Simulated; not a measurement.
# Eu2O2, PBE: a self-consistent calculation at fixed positions

Program: an electronic-structure code (development build), plane waves with its own PAW datasets. The cell is a known structure type with other elements put in, at an estimated volume. It was generated, and needn't be a real material.

## Input

Lengths are in Å, energies in eV and positions fractional. Keys for the starting density, mixing and convergence are left out.

```yaml
crystal:
  lattice:
    - [5.11504867, 2.55752433, 2.55752433]
    - [2.55752433, 5.11504867, 2.55752433]
    - [2.55752433, 2.55752433, 5.11504867]
  atoms:
    - { symbol: Eu, position: [0.0, 0.0, 0.0], spin: 7.0 }
    - { symbol: Eu, position: [0.5, 0.5, 0.5], spin: 7.0 }
    - { symbol: O, position: [0.25, 0.25, 0.25] }
    - { symbol: O, position: [0.75, 0.75, 0.75] }
kpoints:
  mp_grid: { grid: [6, 6, 6], shift: [0.0, 0.0, 0.0] }
magnetization:
  spin_polarized: true
scf:
  occupations: { method: fermi_dirac }
hamiltonian:
  pseudopotentials: { kind: paw }
  xc: pbe
basis:
  ecutwfc: 420
```

## Result

- Free energy: -18674.0899 eV per cell, -4668.5225 eV per atom (its zero depends on the PAW datasets)
- Energy extrapolated to zero smearing: -18674.0392 eV per cell
- Valence electrons: 46
- k-points at the start of the run: 32
- Spin: collinear
- Total spin moment of the cell: about 13.9 μB

Electrons near each atom are the smooth valence density's integral over a sphere (radii in Å: Eu 1.40, O 0.95). The spheres may overlap, only waves up to 11 Å⁻¹ are summed, and the values aren't ionic charges. The spin moments are the program's own, from other spheres that don't overlap.

| Atom | Electrons | Spin moment, μB |
|---|---|---|
| Eu 1 | 14.88 | 6.59 |
| Eu 2 | 14.88 | 6.59 |
| O 3 | 5.61 | -0.07 |
| O 4 | 5.61 | -0.07 |

Long-wave Fourier components of the smooth valence density, as its integral over the cell times exp(-iG·r), in electrons:

| h k l | d, Å | Re | Im |
|---|---|---|---|
| 0 1 1 | 2.953 | 10.3 | 0.00 |
| 1 0 1 | 2.953 | 10.3 | 0.00 |
| 1 1 0 | 2.953 | 10.3 | 0.00 |
| 2 2 2 | 2.953 | 10.3 | 0.00 |
| 1 2 1 | 2.558 | 24.8 | 0.00 |
| 2 1 1 | 2.558 | 24.8 | 0.00 |
| 1 1 2 | 2.558 | 24.8 | 0.00 |
| 0 1 -1 | 1.808 | 15.1 | 0.00 |
| 1 0 -1 | 1.808 | 15.1 | 0.00 |
| 1 -1 0 | 1.808 | 15.1 | 0.00 |
| 2 3 3 | 1.808 | 15.1 | 0.00 |
| 3 2 3 | 1.808 | 15.1 | 0.00 |
| 3 3 2 | 1.808 | 15.1 | 0.00 |
| 0 0 2 | 1.542 | 3.34 | 0.00 |

This state isn't known to be the ground state.
